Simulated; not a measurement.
# As2Rh2La2, PBE +U: a self-consistent calculation at fixed positions

Program: an electronic-structure code (development build), plane waves with its own PAW datasets. The cell is disordered. It was generated, and needn't be a real material.

## Input

Lengths are in Å, energies in eV and positions fractional. Keys for the starting density, mixing and convergence are left out.

```yaml
crystal:
  lattice:
    - [5.062307, 0.651206, -0.216731]
    - [0.334197, 5.467136, -0.15875]
    - [-0.369942, 0.461276, 5.302245]
  atoms:
    - { symbol: As, position: [0.318811, 0.953401, 0.862742] }
    - { symbol: As, position: [0.590655, 0.418197, 0.150762] }
    - { symbol: Rh, position: [0.50738, 0.645101, 0.550683] }
    - { symbol: Rh, position: [0.908771, 0.326691, 0.835014] }
    - { symbol: La, position: [0.870384, 0.819546, 0.094237] }
    - { symbol: La, position: [0.186654, 0.23954, 0.37678] }
kpoints:
  mp_grid: { grid: [4, 4, 4], shift: [0.5, 0.5, 0.5] }
magnetization:
  spin_polarized: false
scf:
  occupations: { method: methfessel_paxton, width: 0.0701 }
  lower_state_search: "off"
hamiltonian:
  pseudopotentials: { kind: paw }
  xc: pbe
  hubbard:
    projectors: all-electron-ortho-atomic
    sites: [{ species: Rh, l: d, u_eff: 2.22 }]
basis:
  ecutwfc: 420
```

## Result

- Free energy: -35017.7004 eV per cell, -5836.2834 eV per atom (its zero depends on the PAW datasets)
- Energy extrapolated to zero smearing: -35017.7004 eV per cell
- Valence electrons: 86
- k-points at the start of the run: 32
- Spin: not polarised

Electrons near each atom are the smooth valence density's integral over a sphere (radii in Å: As 1.40, Rh 1.40, La 1.40). The spheres may overlap, only waves up to 11 Å⁻¹ are summed, and the values aren't ionic charges.

| Atom | Electrons |
|---|---|
| As 1 | 14.19 |
| As 2 | 14.21 |
| Rh 3 | 16.16 |
| Rh 4 | 16.32 |
| La 5 | 8.29 |
| La 6 | 8.34 |

Eigenvalues of the Hubbard occupation matrices (for one spin):

- Rh 3 4d: 0.77 0.83 0.87 0.89 0.91
- Rh 4 4d: 0.78 0.82 0.86 0.89 0.90

Long-wave Fourier components of the smooth valence density, as its integral over the cell times exp(-iG·r), in electrons:

| h k l | d, Å | Re | Im |
|---|---|---|---|
| 0 1 0 | 5.366 | -10.9 | -4.79 |
| 0 0 1 | 5.294 | 10.6 | 6.93 |
| 1 0 0 | 4.985 | -10.6 | 2.23 |
| 1 1 0 | 4.071 | 11.2 | -33.4 |
| 0 1 1 | 3.916 | 5.91 | -0.66 |
| 1 0 -1 | 3.851 | 4.95 | 1.12 |
| 0 1 -1 | 3.637 | 8.85 | -15.7 |
| 1 0 1 | 3.442 | 15.1 | 11.7 |
| 1 -1 0 | 3.341 | 4.20 | -2.79 |
| 1 1 -1 | 3.284 | -20.2 | 3.82 |
| 1 1 1 | 3.173 | 21.6 | -2.23 |
| 1 -1 -1 | 2.994 | -4.16 | 2.46 |
| 0 2 0 | 2.683 | -0.81 | 13.7 |
| 1 -1 1 | 2.683 | -19.0 | -32.8 |

This state isn't known to be the ground state.
